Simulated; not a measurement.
# Ir7V6, PBE: a self-consistent calculation at fixed positions

Program: an electronic-structure code (development build), plane waves with its own PAW datasets. The cell is a known structure type with other elements put in, then strained and with its atoms displaced. It was generated, and needn't be a real material.

## Input

Lengths are in Å, energies in eV and positions fractional. Keys for the starting density, mixing and convergence are left out.

```yaml
crystal:
  lattice:
    - [4.896043, -0.052742, 0.055176]
    - [-2.493697, 4.196312, -0.037526]
    - [-2.362356, 1.395367, 8.766046]
  atoms:
    - { symbol: Ir, position: [0.017299, 0.012356, 0.001876] }
    - { symbol: Ir, position: [0.599972, 0.895401, 0.777867] }
    - { symbol: Ir, position: [0.10332, 0.913961, 0.769759] }
    - { symbol: Ir, position: [0.099373, 0.423444, 0.765154] }
    - { symbol: Ir, position: [0.903531, 0.589994, 0.228757] }
    - { symbol: Ir, position: [0.910894, 0.080029, 0.229689] }
    - { symbol: Ir, position: [0.414668, 0.092325, 0.23064] }
    - { symbol: V, position: [0.152818, 0.828514, 0.489512] }
    - { symbol: V, position: [0.835029, 0.167927, 0.502253] }
    - { symbol: V, position: [0.349718, 0.651447, 0.055827] }
    - { symbol: V, position: [0.658636, 0.351028, 0.954121] }
    - { symbol: V, position: [0.465817, 0.567491, 0.349798] }
    - { symbol: V, position: [0.549371, 0.451107, 0.638531] }
kpoints:
  mp_grid: { grid: [4, 5, 2], shift: [0.5, 0.5, 0.5] }
magnetization:
  spin_polarized: false
scf:
  occupations: { method: fermi_dirac }
  lower_state_search: "off"
hamiltonian:
  pseudopotentials: { kind: paw }
  xc: pbe
basis:
  ecutwfc: 420
```

## Result

- Free energy: -101020.7947 eV per cell, -7770.8304 eV per atom (its zero depends on the PAW datasets)
- Energy extrapolated to zero smearing: -101020.5449 eV per cell
- Valence electrons: 197
- k-points at the start of the run: 20
- Spin: not polarised

Electrons near each atom are the smooth valence density's integral over a sphere (radii in Å: Ir 1.40, V 1.40). The spheres may overlap, only waves up to 11 Å⁻¹ are summed, and the values aren't ionic charges.

| Atom | Electrons |
|---|---|
| Ir 1 | 16.75 |
| Ir 2 | 16.76 |
| Ir 3 | 16.72 |
| Ir 4 | 16.77 |
| Ir 5 | 16.85 |
| Ir 6 | 16.83 |
| Ir 7 | 16.85 |
| V 8 | 12.22 |
| V 9 | 12.18 |
| V 10 | 12.27 |
| V 11 | 12.22 |
| V 12 | 12.52 |
| V 13 | 12.35 |

Long-wave Fourier components of the smooth valence density, as its integral over the cell times exp(-iG·r), in electrons:

| h k l | d, Å | Re | Im |
|---|---|---|---|
| 0 0 1 | 8.795 | 11.8 | -2.15 |
| 0 0 2 | 4.398 | -30.4 | -0.36 |
| 1 -1 -1 | 4.192 | 13.5 | 0.54 |
| 1 0 0 | 4.141 | 12.9 | 0.13 |
| 0 1 0 | 4.121 | 12.3 | 2.48 |
| 1 -1 0 | 4.081 | 3.76 | -0.61 |
| 0 1 1 | 3.970 | 3.56 | -2.12 |
| 1 0 -1 | 3.967 | -0.31 | -2.04 |
| 1 0 1 | 3.559 | 8.48 | -0.68 |
| 1 -1 -2 | 3.544 | 6.36 | -0.50 |
| 0 1 -1 | 3.531 | 8.14 | 0.61 |
| 1 -1 1 | 3.352 | -3.54 | -0.07 |
| 0 1 2 | 3.264 | -4.54 | -0.93 |
| 1 0 -2 | 3.250 | 0.03 | 1.12 |

This state isn't known to be the ground state.
